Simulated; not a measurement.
# Bi2IO4Lu, PBE: a self-consistent calculation at fixed positions

Program: an electronic-structure code (development build), plane waves with its own PAW datasets. The cell is disordered. It was generated, and needn't be a real material.

## Input

Lengths are in Å, energies in eV and positions fractional. Keys for the starting density, mixing and convergence are left out.

```yaml
crystal:
  lattice:
    - [5.092011, -1.535168, 0.32682]
    - [-0.504751, 5.667258, 0.452522]
    - [0.341474, 0.025418, 5.558089]
  atoms:
    - { symbol: Bi, position: [0.860363, 0.676945, 0.642078] }
    - { symbol: Bi, position: [0.373252, 0.681505, 0.997907] }
    - { symbol: I, position: [0.623345, 0.357347, 0.255897] }
    - { symbol: O, position: [0.192299, 0.131078, 0.536936] }
    - { symbol: O, position: [0.777283, 0.085592, 0.615127] }
    - { symbol: O, position: [0.477287, 0.180033, 0.756763] }
    - { symbol: O, position: [0.138772, 0.407895, 0.694218] }
    - { symbol: Lu, position: [0.000283, 0.034701, 0.095776] }
kpoints:
  mp_grid: { grid: [4, 4, 4], shift: [0.0, 0.0, 0.0] }
magnetization:
  spin_polarized: false
scf:
  occupations: { method: fermi_dirac }
  lower_state_search: "off"
hamiltonian:
  pseudopotentials: { kind: paw }
  xc: pbe
basis:
  ecutwfc: 420
```

## Result

- Free energy: -49296.6696 eV per cell, -6162.0837 eV per atom (its zero depends on the PAW datasets)
- Energy extrapolated to zero smearing: -49296.5905 eV per cell
- Valence electrons: 96
- k-points at the start of the run: 36
- Spin: not polarised

Electrons near each atom are the smooth valence density's integral over a sphere (radii in Å: Bi 1.40, I 1.40, O 0.95, Lu 1.40). The spheres may overlap, only waves up to 11 Å⁻¹ are summed, and the values aren't ionic charges.

| Atom | Electrons |
|---|---|
| Bi 1 | 12.67 |
| Bi 2 | 12.75 |
| I 3 | 15.05 |
| O 4 | 5.36 |
| O 5 | 5.33 |
| O 6 | 5.33 |
| O 7 | 5.36 |
| Lu 8 | 22.59 |

Long-wave Fourier components of the smooth valence density, as its integral over the cell times exp(-iG·r), in electrons:

| h k l | d, Å | Re | Im |
|---|---|---|---|
| 0 0 1 | 5.481 | 10.7 | -1.29 |
| 0 1 0 | 5.266 | 8.18 | -9.07 |
| 1 0 0 | 4.897 | 11.5 | 5.48 |
| 1 -1 0 | 4.546 | 20.0 | -5.32 |
| 0 1 1 | 4.075 | 0.08 | 1.89 |
| 1 0 1 | 3.978 | 6.47 | -8.54 |
| 0 1 -1 | 3.570 | 17.6 | 10.9 |
| 1 -1 1 | 3.558 | 1.29 | 5.71 |
| 1 -1 -1 | 3.443 | 11.6 | 21.9 |
| 1 0 -1 | 3.394 | -2.39 | -9.82 |
| 1 1 0 | 3.055 | 20.9 | 1.02 |
| 1 1 1 | 2.893 | 17.6 | -35.1 |
| 1 -2 0 | 2.804 | 24.5 | 9.57 |
| 0 0 2 | 2.741 | -0.78 | -29.2 |

This state isn't known to be the ground state.
